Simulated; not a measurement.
# H2Pd2S2, r2SCAN0: a self-consistent calculation at fixed positions

Program: an electronic-structure code (development build), plane waves with its own PAW datasets. The cell is a known structure type with other elements put in, then strained and with its atoms displaced. It was generated, and needn't be a real material.

## Input

Lengths are in Å, energies in eV and positions fractional. Keys for the starting density, mixing and convergence are left out.

```yaml
crystal:
  lattice:
    - [2.497421, 3.13813, -0.098059]
    - [2.439469, -3.091591, 0.053609]
    - [0.045973, 0.125972, -5.572307]
  atoms:
    - { symbol: H, position: [0.398945, 0.611603, 0.75831] }
    - { symbol: H, position: [0.637893, 0.429978, 0.255376] }
    - { symbol: Pd, position: [0.988701, 0.987203, 0.993956] }
    - { symbol: Pd, position: [0.015073, 0.025038, 0.497665] }
    - { symbol: S, position: [0.787584, 0.206211, 0.74423] }
    - { symbol: S, position: [0.200094, 0.78471, 0.234192] }
kpoints:
  mp_grid: { grid: [3, 3, 2], shift: [0, 0, 0] }
magnetization:
  spin_polarized: false
scf:
  occupations: { method: gaussian, width: 0.0901 }
hamiltonian:
  pseudopotentials: { kind: paw }
  xc: r2scan0
basis:
  ecutwfc: 500
```

## Result

The hybrid ran on the mesh above. Its free energy and density were then corrected to a 5×5×3 mesh, by adding the change that an r2SCAN run showed between the two meshes.

- Free energy: -15801.9259 eV per cell, -2633.6543 eV per atom (its zero depends on the PAW datasets)
- Valence electrons: 50
- k-points at the start of the run: 10
- Spin: not polarised

Electrons near each atom are the smooth valence density's integral over a sphere (radii in Å: H 0.66, Pd 1.40, S 1.32). The spheres may overlap, only waves up to 11 Å⁻¹ are summed, and the values aren't ionic charges.

| Atom | Electrons |
|---|---|
| H 1 | 0.41 |
| H 2 | 0.41 |
| Pd 3 | 18.23 |
| Pd 4 | 18.38 |
| S 5 | 6.75 |
| S 6 | 6.51 |

Long-wave Fourier components of the smooth valence density, as its integral over the cell times exp(-iG·r), in electrons:

| h k l | d, Å | Re | Im |
|---|---|---|---|
| 0 0 1 | 5.567 | 0.30 | 0.39 |
| 1 0 0 | 3.902 | 28.2 | -0.15 |
| 0 1 0 | 3.834 | 27.5 | -0.83 |
| 1 0 1 | 3.261 | -4.74 | 1.58 |
| 0 1 -1 | 3.181 | -4.63 | 2.72 |
| 0 1 1 | 3.134 | 4.78 | 3.78 |
| 1 0 -1 | 3.133 | 4.61 | 1.59 |
| 1 -1 0 | 3.112 | 19.5 | 0.60 |
| 0 0 2 | 2.784 | 16.4 | 0.62 |
| 1 -1 1 | 2.772 | -3.30 | -0.70 |
| 1 -1 -1 | 2.664 | 2.96 | -1.08 |
| 1 1 0 | 2.468 | 23.4 | -0.94 |
| 1 0 2 | 2.313 | 17.6 | 0.41 |
| 1 1 1 | 2.270 | 0.13 | 3.80 |

This state isn't known to be the ground state.
